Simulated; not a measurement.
# K2Dy2S4, PBE +U: a self-consistent calculation at fixed positions

Program: an electronic-structure code (development build), plane waves with its own PAW datasets. The cell matches entry 2020012 of the Crystallography Open Database, at 1.030 times its volume per atom.

## Input

Lengths are in Å, energies in eV and positions fractional. Keys for the starting density, mixing and convergence are left out.

```yaml
crystal:
  lattice:
    - [2.03547729, -1.17518962, 14.73615885]
    - [-2.03547729, 1.17517952, 7.36807942]
    - [2.03547729, 3.52554866, 0.0]
  atoms:
    - { symbol: K, position: [0.0, 0.0, 0.0] }
    - { symbol: K, position: [0.5, 0.0, 0.5] }
    - { symbol: Dy, position: [0.0, 0.5, 0.5], spin: 5.0 }
    - { symbol: Dy, position: [0.5, 0.5, 0.0], spin: -5.0 }
    - { symbol: S, position: [0.2345, 0.2345, 0.0] }
    - { symbol: S, position: [0.7345, 0.2345, 0.5] }
    - { symbol: S, position: [0.2655, 0.7655, 0.5] }
    - { symbol: S, position: [0.7655, 0.7655, 0.0] }
kpoints:
  mp_grid: { grid: [3, 5, 5], shift: [0.0, 0.5, 0.5] }
magnetization:
  spin_polarized: true
scf:
  occupations: { method: fermi_dirac }
hamiltonian:
  pseudopotentials: { kind: paw }
  xc: pbe
  hubbard: { projectors: atomic, sites: [{ species: Dy, l: f, u_eff: 6.83 }] }
basis:
  ecutwfc: 420
```

## Result

- Free energy: -27908.2435 eV per cell, -3488.5304 eV per atom (its zero depends on the PAW datasets)
- Energy extrapolated to zero smearing: -27908.2435 eV per cell
- Valence electrons: 82
- k-points at the start of the run: 38 (the crystal's symmetry wasn't imposed)
- Spin: collinear
- Total spin moment of the cell: about 0.0 μB

Electrons near each atom are the smooth valence density's integral over a sphere (radii in Å: K 1.40, Dy 1.40, S 1.32). The spheres may overlap, only waves up to 11 Å⁻¹ are summed, and the values aren't ionic charges. The spin moments are the program's own, from other spheres that don't overlap.

| Atom | Electrons | Spin moment, μB |
|---|---|---|
| K 1 | 7.86 | 0.00 |
| K 2 | 7.86 | 0.00 |
| Dy 3 | 17.62 | 5.01 |
| Dy 4 | 17.62 | -5.01 |
| S 5 | 5.38 | -0.01 |
| S 6 | 5.38 | 0.01 |
| S 7 | 5.38 | 0.01 |
| S 8 | 5.38 | -0.01 |

Long-wave Fourier components of the smooth valence density, as its integral over the cell times exp(-iG·r), in electrons:

| h k l | d, Å | Re | Im |
|---|---|---|---|
| 2 1 0 | 7.368 | -26.4 | 0.00 |
| 4 2 0 | 3.684 | 28.0 | 0.00 |
| 1 0 1 | 3.482 | -14.6 | 0.00 |
| 0 1 0 | 3.482 | -14.6 | 0.00 |
| 1 0 -1 | 3.482 | -14.6 | 0.00 |
| 2 0 0 | 3.359 | 25.3 | 0.00 |
| 1 1 -1 | 3.359 | 25.3 | 0.00 |
| 1 1 1 | 3.359 | 25.3 | 0.00 |
| 3 1 -1 | 2.972 | 44.6 | 0.00 |
| 3 1 1 | 2.972 | 44.6 | 0.00 |
| 2 2 0 | 2.972 | 44.6 | 0.00 |
| 4 1 0 | 2.756 | -9.80 | 0.00 |
| 3 2 -1 | 2.756 | -9.80 | 0.00 |
| 3 2 1 | 2.756 | -9.83 | 0.00 |

This state isn't known to be the ground state. An open f shell has many self-consistent states, and a run often ends in a higher one.
